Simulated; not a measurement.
# Ba2Al2Ge2H2, LDA: a self-consistent calculation at fixed positions

Program: an electronic-structure code (development build), plane waves with its own PAW datasets. The cell is strained, with displaced atoms. It was generated, and needn't be a real material.

## Input

Lengths are in Å, energies in eV and positions fractional. Keys for the starting density, mixing and convergence are left out.

```yaml
crystal:
  lattice:
    - [6.56379, 3.794882, -0.0156]
    - [-2.217362, 3.845859, 0.004136]
    - [-0.011847, -0.001106, 5.340666]
  atoms:
    - { symbol: Ba, position: [0.997338, 0.982683, 0.999542] }
    - { symbol: Ba, position: [0.498079, 0.50362, 0.998047] }
    - { symbol: Al, position: [0.333747, 0.995028, 0.537448] }
    - { symbol: Al, position: [0.825521, 0.516979, 0.546593] }
    - { symbol: Ge, position: [0.180546, 0.484693, 0.444003] }
    - { symbol: Ge, position: [0.673445, 0.006745, 0.445773] }
    - { symbol: H, position: [0.327949, 0.996567, 0.868359] }
    - { symbol: H, position: [0.836344, 0.506198, 0.884459] }
kpoints:
  mp_grid: { grid: [3, 4, 4], shift: [0.5, 0.5, 0.5] }
magnetization:
  spin_polarized: false
scf:
  occupations: { method: fermi_dirac }
  lower_state_search: "off"
hamiltonian:
  pseudopotentials: { kind: paw }
  xc: lda
basis:
  ecutwfc: 420
```

## Result

- Free energy: -21051.9853 eV per cell, -2631.4982 eV per atom (its zero depends on the PAW datasets)
- Energy extrapolated to zero smearing: -21051.9844 eV per cell
- Valence electrons: 56
- k-points at the start of the run: 24
- Spin: not polarised

Electrons near each atom are the smooth valence density's integral over a sphere (radii in Å: Ba 1.40, Al 1.40, Ge 1.40, H 0.66). The spheres may overlap, only waves up to 11 Å⁻¹ are summed, and the values aren't ionic charges.

| Atom | Electrons |
|---|---|
| Ba 1 | 7.35 |
| Ba 2 | 7.36 |
| Al 3 | 2.14 |
| Al 4 | 2.08 |
| Ge 5 | 12.97 |
| Ge 6 | 13.00 |
| H 7 | 0.66 |
| H 8 | 0.65 |

Long-wave Fourier components of the smooth valence density, as its integral over the cell times exp(-iG·r), in electrons:

| h k l | d, Å | Re | Im |
|---|---|---|---|
| 1 0 0 | 7.582 | -0.58 | -0.20 |
| 0 0 1 | 5.341 | -11.7 | -6.04 |
| 0 1 0 | 4.439 | 0.02 | -0.60 |
| 1 0 -1 | 4.375 | 0.78 | 0.17 |
| 1 0 1 | 4.358 | 0.40 | 0.28 |
| 1 1 0 | 3.833 | -2.42 | 16.9 |
| 1 -1 0 | 3.829 | -1.14 | 16.4 |
| 2 0 0 | 3.791 | -5.59 | -14.0 |
| 0 1 1 | 3.417 | -0.74 | 1.91 |
| 0 1 -1 | 3.411 | 0.38 | 1.77 |
| 1 -1 -1 | 3.117 | 7.71 | -19.3 |
| 1 1 -1 | 3.115 | 8.83 | -18.6 |
| 1 1 1 | 3.113 | 23.1 | -13.5 |
| 1 -1 1 | 3.106 | 22.3 | -14.8 |

This state isn't known to be the ground state.
